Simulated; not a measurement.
# ScNi, PBE: a self-consistent calculation at fixed positions

Program: an electronic-structure code (development build), plane waves with its own PAW datasets. The cell is a known structure type with other elements put in, then strained and with its atoms displaced. It was generated, and needn't be a real material.

## Input

Lengths are in Å, energies in eV and positions fractional. Keys for the starting density, mixing and convergence are left out.

```yaml
crystal:
  lattice:
    - [-0.081531, 2.271184, 2.201742]
    - [2.305014, -0.16845, 2.288661]
    - [2.200294, 2.253383, -0.063729]
  atoms:
    - { symbol: Sc, position: [0.009439, 0.990692, 0.978606] }
    - { symbol: Ni, position: [0.497492, 0.507896, 0.495556] }
kpoints:
  mp_grid: { grid: [7, 6, 7], shift: [0.0, 0.0, 0.0] }
magnetization:
  spin_polarized: false
scf:
  occupations: { method: fermi_dirac }
  lower_state_search: "off"
hamiltonian:
  pseudopotentials: { kind: paw }
  xc: pbe
basis:
  ecutwfc: 420
```

## Result

- Free energy: -7974.2140 eV per cell, -3987.1070 eV per atom (its zero depends on the PAW datasets)
- Energy extrapolated to zero smearing: -7974.1951 eV per cell
- Valence electrons: 29
- k-points at the start of the run: 148
- Spin: not polarised

Electrons near each atom are the smooth valence density's integral over a sphere (radii in Å: Sc 1.40, Ni 1.38). The spheres may overlap, only waves up to 11 Å⁻¹ are summed, and the values aren't ionic charges.

| Atom | Electrons |
|---|---|
| Sc 1 | 10.51 |
| Ni 2 | 18.36 |

Long-wave Fourier components of the smooth valence density, as the integral over the cell of the density times exp(-iG·r), in electrons:

| h k l | d, Å | Re | Im |
|---|---|---|---|
| 0 1 0 | 2.798 | -7.15 | 1.01 |
| 1 0 0 | 2.662 | -7.08 | -0.55 |
| 0 0 1 | 2.636 | -7.09 | 0.41 |
| 1 1 1 | 2.541 | -7.00 | 0.81 |
| 1 0 1 | 2.337 | 16.7 | 0.89 |
| 0 1 1 | 2.288 | 16.4 | 0.68 |
| 1 1 0 | 2.273 | 16.4 | -0.40 |
| 1 -1 0 | 1.704 | 12.1 | 0.22 |
| 0 1 -1 | 1.685 | 12.0 | -0.93 |
| 1 2 1 | 1.618 | 11.3 | 0.07 |
| 1 0 -1 | 1.608 | 11.2 | -0.64 |
| 2 1 1 | 1.579 | 11.0 | 0.28 |
| 1 1 2 | 1.573 | 10.9 | 0.89 |
| 1 -1 1 | 1.464 | -5.24 | -0.67 |

This state isn't known to be the ground state. Spin polarisation was switched off, and a magnetic state may lie much lower.
